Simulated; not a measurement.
# Bi2O4Br2Sr2, r2SCAN: a self-consistent calculation at fixed positions

Program: an electronic-structure code (development build), plane waves with its own PAW datasets. The cell is a slab in vacuum. It was generated, and needn't be a real material.

## Input

Lengths are in Å, energies in eV and positions fractional. Keys for the starting density, mixing and convergence are left out.

```yaml
crystal:
  lattice:
    - [7.359332, 0.0, 0.0]
    - [-0.073196, 5.654664, 0.0]
    - [0.0, 0.0, 12.656172]
  atoms:
    - { symbol: Bi, position: [0.952637, 0.724998, 0.154964] }
    - { symbol: Bi, position: [0.235738, 0.254939, 0.097425] }
    - { symbol: O, position: [0.215154, 0.981176, 0.247866] }
    - { symbol: O, position: [0.032714, 0.522429, 0.034369] }
    - { symbol: O, position: [0.013744, 0.993336, 0.028684] }
    - { symbol: O, position: [0.20461, 0.50395, 0.252666] }
    - { symbol: Br, position: [0.532595, 0.746062, 0.038486] }
    - { symbol: Br, position: [0.692547, 0.260472, 0.248337] }
    - { symbol: Sr, position: [0.447051, 0.762268, 0.30153] }
    - { symbol: Sr, position: [0.113711, 0.231138, 0.388539] }
kpoints:
  mp_grid: { grid: [3, 3, 1], shift: [0.0, 0.5, 0.0] }
magnetization:
  spin_polarized: false
scf:
  occupations: { method: fermi_dirac }
  lower_state_search: "off"
hamiltonian:
  pseudopotentials: { kind: paw }
  xc: r2scan
basis:
  ecutwfc: 500
```

## Result

- Free energy: -39794.5907 eV per cell, -3979.4591 eV per atom (its zero depends on the PAW datasets)
- Energy extrapolated to zero smearing: -39794.5297 eV per cell
- Valence electrons: 88
- k-points at the start of the run: 5
- Spin: not polarised

Electrons near each atom are the smooth valence density's integral over a sphere (radii in Å: Bi 1.40, O 0.95, Br 1.40, Sr 1.40). The spheres may overlap, only waves up to 11 Å⁻¹ are summed, and the values aren't ionic charges.

| Atom | Electrons |
|---|---|
| Bi 1 | 12.74 |
| Bi 2 | 12.51 |
| O 3 | 5.64 |
| O 4 | 5.61 |
| O 5 | 5.47 |
| O 6 | 5.62 |
| Br 7 | 6.02 |
| Br 8 | 6.05 |
| Sr 9 | 8.11 |
| Sr 10 | 8.04 |

Long-wave Fourier components of the smooth valence density, as the integral over the cell of the density times exp(-iG·r), in electrons:

| h k l | d, Å | Re | Im |
|---|---|---|---|
| 0 0 1 | 12.656 | 28.5 | -57.5 |
| 1 0 0 | 7.359 | 18.3 | -23.2 |
| 1 0 1 | 6.362 | -4.78 | -12.6 |
| 1 0 -1 | 6.362 | 26.9 | 5.21 |
| 0 0 2 | 6.328 | -7.44 | -17.7 |
| 0 1 0 | 5.655 | -1.24 | 1.90 |
| 0 1 1 | 5.163 | 0.00 | 7.57 |
| 0 1 -1 | 5.163 | -3.85 | 5.13 |
| 1 0 2 | 4.798 | 5.54 | -9.40 |
| 1 0 -2 | 4.798 | 8.64 | 13.0 |
| 1 -1 0 | 4.512 | 9.76 | 3.26 |
| 1 1 0 | 4.456 | -12.6 | -4.41 |
| 1 -1 1 | 4.250 | 6.81 | -8.44 |
| 1 -1 -1 | 4.250 | 8.03 | -3.38 |

This state isn't known to be the ground state.
